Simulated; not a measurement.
# Cr2Fe2O6, r2SCAN: a self-consistent calculation at fixed positions

Program: an electronic-structure code (development build), plane waves with its own PAW datasets. The cell is a slab in vacuum. It was generated, and needn't be a real material.

## Input

Lengths are in Å, energies in eV and positions fractional. Keys for the starting density, mixing and convergence are left out.

```yaml
crystal:
  lattice:
    - [5.14954, 0.0, 0.0]
    - [2.561798, -4.65772, 0.0]
    - [0.0, 0.0, 13.441165]
  atoms:
    - { symbol: Cr, position: [0.071176, 0.10235, 0.251364] }
    - { symbol: Cr, position: [0.412227, 0.428054, 0.207195] }
    - { symbol: Fe, position: [0.104997, 0.110157, 0.0344] }
    - { symbol: Fe, position: [0.762854, 0.779178, 0.080923] }
    - { symbol: O, position: [0.77915, 0.406599, 0.143678] }
    - { symbol: O, position: [0.392782, 0.125206, 0.145224] }
    - { symbol: O, position: [0.105238, 0.788992, 0.143383] }
    - { symbol: O, position: [0.704624, 0.140411, 0.311348] }
    - { symbol: O, position: [0.099529, 0.41809, 0.313812] }
    - { symbol: O, position: [0.367409, 0.75816, 0.31383] }
kpoints:
  mp_grid: { grid: [4, 4, 1], shift: [0.5, 0.5, 0.0] }
magnetization:
  spin_polarized: false
scf:
  occupations: { method: gaussian, width: 0.0174 }
  lower_state_search: "off"
hamiltonian:
  pseudopotentials: { kind: paw }
  xc: r2scan
basis:
  ecutwfc: 500
```

## Result

- Free energy: -19134.4423 eV per cell, -1913.4442 eV per atom (its zero depends on the PAW datasets)
- Energy extrapolated to zero smearing: -19134.4412 eV per cell
- Valence electrons: 96
- k-points at the start of the run: 8
- Spin: not polarised

Electrons near each atom are the smooth valence density's integral over a sphere (radii in Å: Cr 1.40, Fe 1.40, O 0.95). The spheres may overlap, only waves up to 11 Å⁻¹ are summed, and the values aren't ionic charges.

| Atom | Electrons |
|---|---|
| Cr 1 | 13.62 |
| Cr 2 | 13.66 |
| Fe 3 | 15.07 |
| Fe 4 | 15.30 |
| O 5 | 5.59 |
| O 6 | 5.65 |
| O 7 | 5.63 |
| O 8 | 5.43 |
| O 9 | 5.42 |
| O 10 | 5.43 |

Long-wave Fourier components of the smooth valence density, as its integral over the cell times exp(-iG·r), in electrons:

| h k l | d, Å | Re | Im |
|---|---|---|---|
| 0 0 1 | 13.441 | 36.3 | -68.2 |
| 0 0 2 | 6.721 | -18.3 | -29.3 |
| 0 1 0 | 4.658 | 11.4 | -9.92 |
| 1 0 0 | 4.512 | 12.4 | -8.70 |
| 1 1 0 | 4.502 | 3.48 | -9.78 |
| 0 0 3 | 4.480 | 3.65 | -3.44 |
| 0 1 1 | 4.401 | 0.88 | -0.78 |
| 0 1 -1 | 4.401 | 19.5 | 3.76 |
| 1 0 1 | 4.277 | 1.12 | -1.56 |
| 1 0 -1 | 4.277 | 17.8 | 5.84 |
| 1 1 1 | 4.268 | -8.21 | -15.2 |
| 1 1 -1 | 4.268 | -5.11 | -0.83 |
| 0 1 2 | 3.828 | 14.5 | 8.40 |
| 0 1 -2 | 3.828 | 5.85 | 13.2 |

This state isn't known to be the ground state.
